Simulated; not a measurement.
# SnMn3N, a composed functional: a self-consistent calculation at fixed positions

Program: an electronic-structure code (development build), plane waves with its own PAW datasets. The cell matches entry 1009050 of the Crystallography Open Database, at 1.039 times its volume per atom.

## Input

Lengths are in Å, energies in eV and positions fractional. Keys for the starting density, mixing and convergence are left out.

```yaml
crystal:
  lattice:
    - [4.11253705, 0.0, 0.0]
    - [0.0, 4.11253705, 0.0]
    - [0.0, 0.0, 4.11253705]
  atoms:
    - { symbol: Sn, position: [0.0, 0.0, 0.0] }
    - { symbol: Mn, position: [0.0, 0.5, 0.5] }
    - { symbol: Mn, position: [0.5, 0.0, 0.5] }
    - { symbol: Mn, position: [0.5, 0.5, 0.0] }
    - { symbol: "N", position: [0.5, 0.5, 0.5] }
kpoints:
  mp_grid: { grid: [5, 5, 5], shift: [0.5, 0.5, 0.5] }
magnetization:
  spin_polarized: false
scf:
  occupations: { method: fermi_dirac, width: 0.1297 }
  lower_state_search: "off"
hamiltonian:
  pseudopotentials: { kind: paw }
  xc: { exchange: { slater: 0.63, b88: 0.37 }, correlation: pbe }
basis:
  ecutwfc: 420
```

## Result

- Free energy: -17823.2012 eV per cell, -3564.6402 eV per atom (its zero depends on the PAW datasets)
- Energy extrapolated to zero smearing: -17822.9607 eV per cell
- Valence electrons: 64
- k-points at the start of the run: 10
- Spin: not polarised

Electrons near each atom are the smooth valence density's integral over a sphere (radii in Å: Sn 1.40, Mn 1.40, N 1.02). The spheres may overlap, only waves up to 11 Å⁻¹ are summed, and the values aren't ionic charges.

| Atom | Electrons |
|---|---|
| Sn 1 | 12.27 |
| Mn 2 | 14.60 |
| Mn 3 | 14.60 |
| Mn 4 | 14.60 |
| N 5 | 4.87 |

Long-wave Fourier components of the smooth valence density, as its integral over the cell times exp(-iG·r), in electrons:

| h k l | d, Å | Re | Im |
|---|---|---|---|
| 0 0 1 | 4.112 | -5.93 | 0.00 |
| 0 1 0 | 4.112 | -5.93 | 0.00 |
| 1 0 0 | 4.112 | -5.93 | 0.00 |
| 0 1 1 | 2.908 | 0.87 | 0.00 |
| 0 1 -1 | 2.908 | 0.87 | 0.00 |
| 1 0 1 | 2.908 | 0.87 | 0.00 |
| 1 0 -1 | 2.908 | 0.87 | 0.00 |
| 1 1 0 | 2.908 | 0.87 | 0.00 |
| 1 -1 0 | 2.908 | 0.87 | 0.00 |
| 1 1 1 | 2.374 | 30.0 | 0.00 |
| 1 1 -1 | 2.374 | 30.0 | 0.00 |
| 1 -1 1 | 2.374 | 30.0 | 0.00 |
| 1 -1 -1 | 2.374 | 30.0 | 0.00 |
| 0 0 2 | 2.056 | 30.5 | 0.00 |

This state isn't known to be the ground state.
